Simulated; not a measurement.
# BrKRb2F6, PBE: a self-consistent calculation at fixed positions

Program: an electronic-structure code (development build), plane waves with its own PAW datasets. The cell is a known structure type with other elements put in, then strained and with its atoms displaced. It was generated, and needn't be a real material.

## Input

Lengths are in Å, energies in eV and positions fractional. Keys for the starting density, mixing and convergence are left out.

```yaml
crystal:
  lattice:
    - [-0.019044, 4.603211, 4.626602]
    - [4.628609, 0.014431, 4.593127]
    - [4.648558, 4.589685, -0.005519]
  atoms:
    - { symbol: Br, position: [0.001835, 0.993927, 0.998066] }
    - { symbol: K, position: [0.496713, 0.493613, 0.50162] }
    - { symbol: Rb, position: [0.248275, 0.247092, 0.250723] }
    - { symbol: Rb, position: [0.747283, 0.76631, 0.737293] }
    - { symbol: F, position: [0.767967, 0.244608, 0.227843] }
    - { symbol: F, position: [0.235103, 0.757978, 0.224701] }
    - { symbol: F, position: [0.226663, 0.749988, 0.788156] }
    - { symbol: F, position: [0.770404, 0.219637, 0.782245] }
    - { symbol: F, position: [0.221058, 0.219448, 0.771319] }
    - { symbol: F, position: [0.780347, 0.778195, 0.233522] }
kpoints:
  mp_grid: { grid: [4, 4, 4], shift: [0.5, 0.5, 0.5] }
magnetization:
  spin_polarized: false
scf:
  occupations: { method: fermi_dirac }
  lower_state_search: "off"
hamiltonian:
  pseudopotentials: { kind: paw }
  xc: pbe
basis:
  ecutwfc: 420
```

## Result

- Free energy: -15706.8506 eV per cell, -1570.6851 eV per atom (its zero depends on the PAW datasets)
- Energy extrapolated to zero smearing: -15706.7090 eV per cell
- Valence electrons: 76
- k-points at the start of the run: 32
- Spin: not polarised

Electrons near each atom are the smooth valence density's integral over a sphere (radii in Å: Br 1.40, K 1.40, Rb 1.40, F 0.96). The spheres may overlap, only waves up to 11 Å⁻¹ are summed, and the values aren't ionic charges.

| Atom | Electrons |
|---|---|
| Br 1 | 6.10 |
| K 2 | 7.93 |
| Rb 3 | 7.43 |
| Rb 4 | 7.43 |
| F 5 | 6.65 |
| F 6 | 6.64 |
| F 7 | 6.66 |
| F 8 | 6.65 |
| F 9 | 6.64 |
| F 10 | 6.64 |

Long-wave Fourier components of the smooth valence density, as its integral over the cell times exp(-iG·r), in electrons:

| h k l | d, Å | Re | Im |
|---|---|---|---|
| 1 0 0 | 5.356 | 3.31 | -0.21 |
| 0 0 1 | 5.335 | 3.60 | -0.13 |
| 1 1 1 | 5.327 | 4.07 | -0.22 |
| 0 1 0 | 5.304 | 2.73 | -0.03 |
| 0 1 1 | 4.648 | 11.7 | 1.41 |
| 1 1 0 | 4.612 | 12.7 | 1.95 |
| 1 0 1 | 4.589 | 12.2 | -0.77 |
| 1 0 -1 | 3.288 | 7.30 | -0.92 |
| 1 1 2 | 3.266 | 6.97 | 1.11 |
| 1 -1 0 | 3.265 | 6.50 | 1.12 |
| 2 1 1 | 3.263 | 7.79 | 0.69 |
| 1 2 1 | 3.260 | 7.09 | 1.60 |
| 0 1 -1 | 3.243 | 7.04 | -0.87 |
| 1 -1 -1 | 2.805 | -4.08 | -0.32 |

This state isn't known to be the ground state.
